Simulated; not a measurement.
# CuC2N2S2, r2SCAN: a self-consistent calculation at fixed positions

Program: an electronic-structure code (development build), plane waves with its own PAW datasets. The cell is strained, with displaced atoms. It was generated, and needn't be a real material.

## Input

Lengths are in Å, energies in eV and positions fractional. Keys for the starting density, mixing and convergence are left out.

```yaml
crystal:
  lattice:
    - [3.947909, 0.044962, 0.003116]
    - [1.733626, 5.290388, -0.039571]
    - [0.542921, 1.082134, 5.839815]
  atoms:
    - { symbol: Cu, position: [0.990241, 0.999296, 0.999809], spin: 1.0 }
    - { symbol: C, position: [0.229828, 0.513766, 0.796313] }
    - { symbol: C, position: [0.77642, 0.491499, 0.201143] }
    - { symbol: "N", position: [0.836737, 0.287272, 0.151844] }
    - { symbol: "N", position: [0.160738, 0.713991, 0.837829] }
    - { symbol: S, position: [0.325115, 0.217021, 0.723486] }
    - { symbol: S, position: [0.670755, 0.766514, 0.289563] }
kpoints:
  mp_grid: { grid: [5, 4, 3], shift: [0.0, 0.0, 0.0] }
magnetization:
  spin_polarized: true
scf:
  occupations: { method: fermi_dirac }
hamiltonian:
  pseudopotentials: { kind: paw }
  xc: r2scan
basis:
  ecutwfc: 500
```

## Result

- Free energy: -9713.9379 eV per cell, -1387.7054 eV per atom (its zero depends on the PAW datasets)
- Energy extrapolated to zero smearing: -9713.9303 eV per cell
- Valence electrons: 49
- k-points at the start of the run: 31
- Spin: collinear
- Total spin moment of the cell: about 1.0 μB

Electrons near each atom are the smooth valence density's integral over a sphere (radii in Å: Cu 1.40, C 1.06, N 1.02, S 1.32). The spheres may overlap, only waves up to 11 Å⁻¹ are summed, and the values aren't ionic charges. The spin moments are the program's own, from other spheres that don't overlap.

| Atom | Electrons | Spin moment, μB |
|---|---|---|
| Cu 1 | 18.76 | 0.53 |
| C 2 | 4.90 | 0.00 |
| C 3 | 4.84 | -0.01 |
| N 4 | 5.38 | 0.05 |
| N 5 | 5.47 | 0.04 |
| S 6 | 5.53 | 0.06 |
| S 7 | 5.66 | 0.04 |

Long-wave Fourier components of the smooth valence density, as the integral over the cell of the density times exp(-iG·r), in electrons:

| h k l | d, Å | Re | Im |
|---|---|---|---|
| 0 0 1 | 5.848 | 22.4 | 0.26 |
| 0 1 0 | 5.191 | 10.0 | 0.23 |
| 0 1 1 | 4.267 | 13.9 | -0.02 |
| 1 0 0 | 3.736 | 17.4 | 0.95 |
| 1 1 0 | 3.611 | 14.2 | 0.64 |
| 0 1 -1 | 3.585 | 13.0 | -0.73 |
| 1 1 1 | 3.308 | 8.09 | 1.07 |
| 1 0 1 | 3.197 | 31.8 | 1.02 |
| 1 0 -1 | 3.101 | 3.42 | 0.82 |
| 0 0 2 | 2.924 | 3.76 | 0.19 |
| 1 1 -1 | 2.881 | 26.9 | 0.80 |
| 0 1 2 | 2.760 | 9.65 | -0.18 |
| 1 -1 0 | 2.664 | 10.4 | 0.58 |
| 0 2 0 | 2.595 | 7.91 | -0.41 |

This state isn't known to be the ground state.
